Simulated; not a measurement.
# SmPd3, PBE: a self-consistent calculation at fixed positions

Program: an electronic-structure code (development build), plane waves with its own PAW datasets. The cell is a slab in vacuum. It was generated, and needn't be a real material.

## Input

Lengths are in Å, energies in eV and positions fractional. Keys for the starting density, mixing and convergence are left out.

```yaml
crystal:
  lattice:
    - [4.001337, 0.0, 0.0]
    - [5.3e-05, 4.002444, 0.0]
    - [0.0, 0.0, 16.721269]
  atoms:
    - { symbol: Sm, position: [0.996556, 0.051712, 0.060084] }
    - { symbol: Pd, position: [0.998281, 0.483337, 0.181841] }
    - { symbol: Pd, position: [0.472483, 0.059493, 0.181466] }
    - { symbol: Pd, position: [0.526464, 0.484675, 0.058639] }
kpoints:
  mp_grid: { grid: [5, 5, 1], shift: [0.0, 0.0, 0.0] }
magnetization:
  spin_polarized: true
scf:
  occupations: { method: fermi_dirac, width: 0.0301 }
hamiltonian:
  pseudopotentials: { kind: paw }
  xc: pbe
basis:
  ecutwfc: 420
```

## Result

- Free energy: -29162.2345 eV per cell, -7290.5586 eV per atom (its zero depends on the PAW datasets)
- Energy extrapolated to zero smearing: -29162.2189 eV per cell
- Valence electrons: 70
- k-points at the start of the run: 13
- Spin: collinear
- Total spin moment of the cell: about 5.5 μB

Electrons near each atom are the smooth valence density's integral over a sphere (radii in Å: Sm 1.40, Pd 1.40). The spheres may overlap, only waves up to 11 Å⁻¹ are summed, and the values aren't ionic charges. The spin moments are the program's own, from other spheres that don't overlap.

| Atom | Electrons | Spin moment, μB |
|---|---|---|
| Sm 1 | 13.98 | 5.30 |
| Pd 2 | 17.27 | -0.08 |
| Pd 3 | 17.27 | -0.07 |
| Pd 4 | 17.41 | -0.04 |

Long-wave Fourier components of the smooth valence density, as its integral over the cell times exp(-iG·r), in electrons:

| h k l | d, Å | Re | Im |
|---|---|---|---|
| 0 0 1 | 16.721 | 45.8 | -44.4 |
| 0 0 2 | 8.361 | 0.94 | -47.0 |
| 0 0 3 | 5.574 | -17.7 | -17.2 |
| 0 0 4 | 4.180 | -2.35 | 2.62 |
| 0 1 0 | 4.002 | -4.51 | -11.4 |
| 1 0 0 | 4.001 | -2.73 | 0.31 |
| 0 1 1 | 3.893 | -11.4 | -5.18 |
| 0 1 -1 | 3.893 | 3.92 | -9.15 |
| 1 0 1 | 3.892 | -3.82 | 2.15 |
| 1 0 -1 | 3.892 | -1.60 | 0.70 |
| 0 1 2 | 3.610 | -10.0 | 3.50 |
| 0 1 -2 | 3.610 | 5.69 | -2.07 |
| 1 0 2 | 3.609 | -2.47 | 4.81 |
| 1 0 -2 | 3.609 | -2.46 | 1.56 |

This state isn't known to be the ground state. An open f shell has many self-consistent states, and a run often ends in a higher one.
